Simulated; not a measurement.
# Pt3Sn2K2, PBE with spin-orbit coupling: a self-consistent calculation at fixed positions

Program: an electronic-structure code (development build), plane waves with its own PAW datasets. The cell is a known structure type with other elements put in, at an estimated volume. It was generated, and needn't be a real material.

## Input

Lengths are in Å, energies in eV and positions fractional. Keys for the starting density, mixing and convergence are left out.

```yaml
crystal:
  lattice:
    - [3.196099, 1.845269, 5.086989]
    - [-3.196099, 1.845269, 5.086989]
    - [0.0, -3.690538, 5.086989]
  atoms:
    - { symbol: Pt, position: [0.0, 0.0, 0.5] }
    - { symbol: Pt, position: [0.5, 0.0, 0.0] }
    - { symbol: Pt, position: [0.0, 0.5, 0.0] }
    - { symbol: Sn, position: [0.24013, 0.24013, 0.24013] }
    - { symbol: Sn, position: [0.75987, 0.75987, 0.75987] }
    - { symbol: K, position: [0.0, 0.0, 0.0] }
    - { symbol: K, position: [0.5, 0.5, 0.5] }
kpoints:
  mp_grid: { grid: [4, 4, 4], shift: [0.5, 0.5, 0.5] }
magnetization:
  noncollinear: true
  spin_orbit: true
scf:
  occupations: { method: fermi_dirac, width: 0.0229 }
hamiltonian:
  pseudopotentials: { kind: paw_fr }
  xc: pbe
basis:
  ecutwfc: 420
```

## Result

- Free energy: -52790.7996 eV per cell, -7541.5428 eV per atom (its zero depends on the PAW datasets)
- Energy extrapolated to zero smearing: -52790.7995 eV per cell
- Valence electrons: 100
- k-points at the start of the run: 10
- Spin: spinor wavefunctions, with every site's spin moment under 0.01 μB

Electrons near each atom are the smooth valence density's integral over a sphere (radii in Å: Pt 1.40, Sn 1.40, K 1.40). The spheres may overlap, only waves up to 11 Å⁻¹ are summed, and the values aren't ionic charges.

| Atom | Electrons |
|---|---|
| Pt 1 | 17.63 |
| Pt 2 | 17.63 |
| Pt 3 | 17.63 |
| Sn 4 | 13.69 |
| Sn 5 | 13.69 |
| K 6 | 7.93 |
| K 7 | 7.91 |

Long-wave Fourier components of the smooth valence density, as its integral over the cell times exp(-iG·r), in electrons:

| h k l | d, Å | Re | Im |
|---|---|---|---|
| 1 0 0 | 5.204 | 16.6 | 0.00 |
| 0 1 0 | 5.204 | 16.6 | 0.00 |
| 0 0 1 | 5.204 | 16.6 | 0.00 |
| 1 1 1 | 5.087 | -49.3 | 0.00 |
| 1 0 1 | 4.481 | -22.0 | 0.00 |
| 0 1 1 | 4.481 | -22.0 | 0.00 |
| 1 1 0 | 4.481 | -22.0 | 0.00 |
| 1 -1 0 | 3.196 | 16.1 | 0.00 |
| 1 0 -1 | 3.196 | 16.1 | 0.00 |
| 0 1 -1 | 3.196 | 16.1 | 0.00 |
| 2 1 1 | 3.141 | 15.6 | 0.00 |
| 1 1 2 | 3.141 | 15.6 | 0.00 |
| 1 2 1 | 3.141 | 15.6 | 0.00 |
| 1 -1 1 | 2.724 | -28.7 | 0.00 |

This state isn't known to be the ground state.
